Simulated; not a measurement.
# Pr4As4, a composed functional: a self-consistent calculation at fixed positions

Program: an electronic-structure code (development build), plane waves with its own PAW datasets. The cell is strained, with displaced atoms. It was generated, and needn't be a real material.

## Input

Lengths are in Å, energies in eV and positions fractional. Keys for the starting density, mixing and convergence are left out.

```yaml
crystal:
  lattice:
    - [-2.950912, 5.904077, 2.940394]
    - [2.947405, -2.982408, 5.93802]
    - [2.958648, 2.963456, -0.015098]
  atoms:
    - { symbol: Pr, position: [0.992576, 0.980567, 0.017051] }
    - { symbol: Pr, position: [0.981211, 0.496426, 0.502625] }
    - { symbol: Pr, position: [0.494265, 0.764362, 0.761747] }
    - { symbol: Pr, position: [0.493086, 0.270183, 0.28751] }
    - { symbol: As, position: [0.245134, 0.375287, 0.901071] }
    - { symbol: As, position: [0.266989, 0.879009, 0.403531] }
    - { symbol: As, position: [0.76446, 0.131529, 0.603093] }
    - { symbol: As, position: [0.736473, 0.624584, 0.123722] }
kpoints:
  mp_grid: { grid: [3, 3, 5], shift: [0.5, 0.5, 0.0] }
magnetization:
  spin_polarized: false
scf:
  occupations: { method: fermi_dirac }
  lower_state_search: "off"
hamiltonian:
  pseudopotentials: { kind: paw }
  xc: { exchange: { b88: 0.73, slater: 0.27 }, correlation: pbe }
basis:
  ecutwfc: 420
```

## Result

- Free energy: -46880.1034 eV per cell, -5860.0129 eV per atom (its zero depends on the PAW datasets)
- Energy extrapolated to zero smearing: -46879.2420 eV per cell
- Valence electrons: 112
- k-points at the start of the run: 23
- Spin: not polarised

Electrons near each atom are the smooth valence density's integral over a sphere (radii in Å: Pr 1.40, As 1.40). The spheres may overlap, only waves up to 11 Å⁻¹ are summed, and the values aren't ionic charges.

| Atom | Electrons |
|---|---|
| Pr 1 | 10.41 |
| Pr 2 | 10.41 |
| Pr 3 | 10.44 |
| Pr 4 | 10.42 |
| As 5 | 14.18 |
| As 6 | 14.23 |
| As 7 | 14.21 |
| As 8 | 14.27 |

Long-wave Fourier components of the smooth valence density, as its integral over the cell times exp(-iG·r), in electrons:

| h k l | d, Å | Re | Im |
|---|---|---|---|
| 0 1 0 | 7.158 | -0.69 | 0.47 |
| 1 0 0 | 6.814 | -1.05 | 0.89 |
| 1 -1 0 | 5.429 | 0.62 | 0.76 |
| 1 1 0 | 4.556 | 0.62 | -3.12 |
| 0 0 1 | 4.006 | -2.42 | -1.52 |
| 1 0 1 | 4.000 | 2.35 | -0.06 |
| 1 -1 1 | 3.581 | 6.30 | -1.03 |
| 0 2 0 | 3.579 | -0.14 | 5.05 |
| 0 1 1 | 3.564 | -4.82 | 4.10 |
| 0 1 -1 | 3.432 | -17.2 | 0.93 |
| 1 -2 0 | 3.423 | -18.0 | 2.02 |
| 1 1 1 | 3.409 | -17.3 | 2.04 |
| 2 0 0 | 3.407 | -17.2 | 5.01 |
| 2 -1 0 | 3.307 | -0.52 | 2.51 |

This state isn't known to be the ground state.
